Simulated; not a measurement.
# PrSi2Fe2, PBE +U: a self-consistent calculation at fixed positions

Program: an electronic-structure code (development build), plane waves with its own PAW datasets. The cell is strained, with displaced atoms. It was generated, and needn't be a real material.

## Input

Lengths are in Å, energies in eV and positions fractional. Keys for the starting density, mixing and convergence are left out.

```yaml
crystal:
  lattice:
    - [0.070872, 3.84352, 0.087065]
    - [3.926685, 0.070872, 0.013933]
    - [1.981408, 1.848651, -4.724529]
  atoms:
    - { symbol: Pr, position: [0.991255, 0.020408, 0.998197], spin: 2.0 }
    - { symbol: Si, position: [0.431641, 0.396337, 0.246246] }
    - { symbol: Si, position: [0.643281, 0.643189, 0.697845] }
    - { symbol: Fe, position: [0.784038, 0.275983, 0.475199], spin: 4.0 }
    - { symbol: Fe, position: [0.235763, 0.711742, 0.517055], spin: 4.0 }
kpoints:
  mp_grid: { grid: [5, 5, 4], shift: [0.5, 0.5, 0.0] }
magnetization:
  spin_polarized: true
scf:
  occupations: { method: fermi_dirac }
hamiltonian:
  pseudopotentials: { kind: paw }
  xc: pbe
  hubbard:
    projectors: all-electron-ortho-atomic
    sites:
      - { species: Fe, l: d, u_eff: 5.07 }
      - { species: Pr, l: f, u_eff: 3.69 }
basis:
  ecutwfc: 420
```

## Result

- Free energy: -17160.4793 eV per cell, -3432.0959 eV per atom (its zero depends on the PAW datasets)
- Energy extrapolated to zero smearing: -17160.4530 eV per cell
- Valence electrons: 53
- k-points at the start of the run: 51
- Spin: collinear
- Total spin moment of the cell: about 2.0 μB

Electrons near each atom are the smooth valence density's integral over a sphere (radii in Å: Pr 1.40, Si 1.40, Fe 1.40). The spheres may overlap, only waves up to 11 Å⁻¹ are summed, and the values aren't ionic charges. The spin moments are the program's own, from other spheres that don't overlap.

| Atom | Electrons | Spin moment, μB |
|---|---|---|
| Pr 1 | 10.62 | 1.94 |
| Si 2 | 4.16 | -0.01 |
| Si 3 | 4.39 | -0.01 |
| Fe 4 | 16.44 | 2.14 |
| Fe 5 | 16.43 | -2.23 |

Long-wave Fourier components of the smooth valence density, as its integral over the cell times exp(-iG·r), in electrons:

| h k l | d, Å | Re | Im |
|---|---|---|---|
| 0 0 1 | 4.771 | -19.2 | -0.75 |
| 0 1 0 | 3.637 | -0.48 | -0.77 |
| 0 1 1 | 3.622 | 6.84 | -0.84 |
| 1 0 0 | 3.618 | 8.29 | 0.84 |
| 1 0 1 | 3.507 | 4.80 | 0.55 |
| 1 1 1 | 2.795 | -14.8 | -0.64 |
| 1 -1 0 | 2.696 | -15.2 | 2.80 |
| 1 0 -1 | 2.506 | -0.80 | 0.28 |
| 0 1 -1 | 2.478 | 11.5 | -0.78 |
| 0 1 2 | 2.464 | 6.14 | -0.13 |
| 1 1 0 | 2.452 | 22.9 | -0.79 |
| 1 0 2 | 2.397 | 2.40 | 0.38 |
| 0 0 2 | 2.386 | 21.8 | 0.69 |
| 1 -1 -1 | 2.375 | 22.9 | -1.80 |

This state isn't known to be the ground state. An open f shell has many self-consistent states, and a run often ends in a higher one.
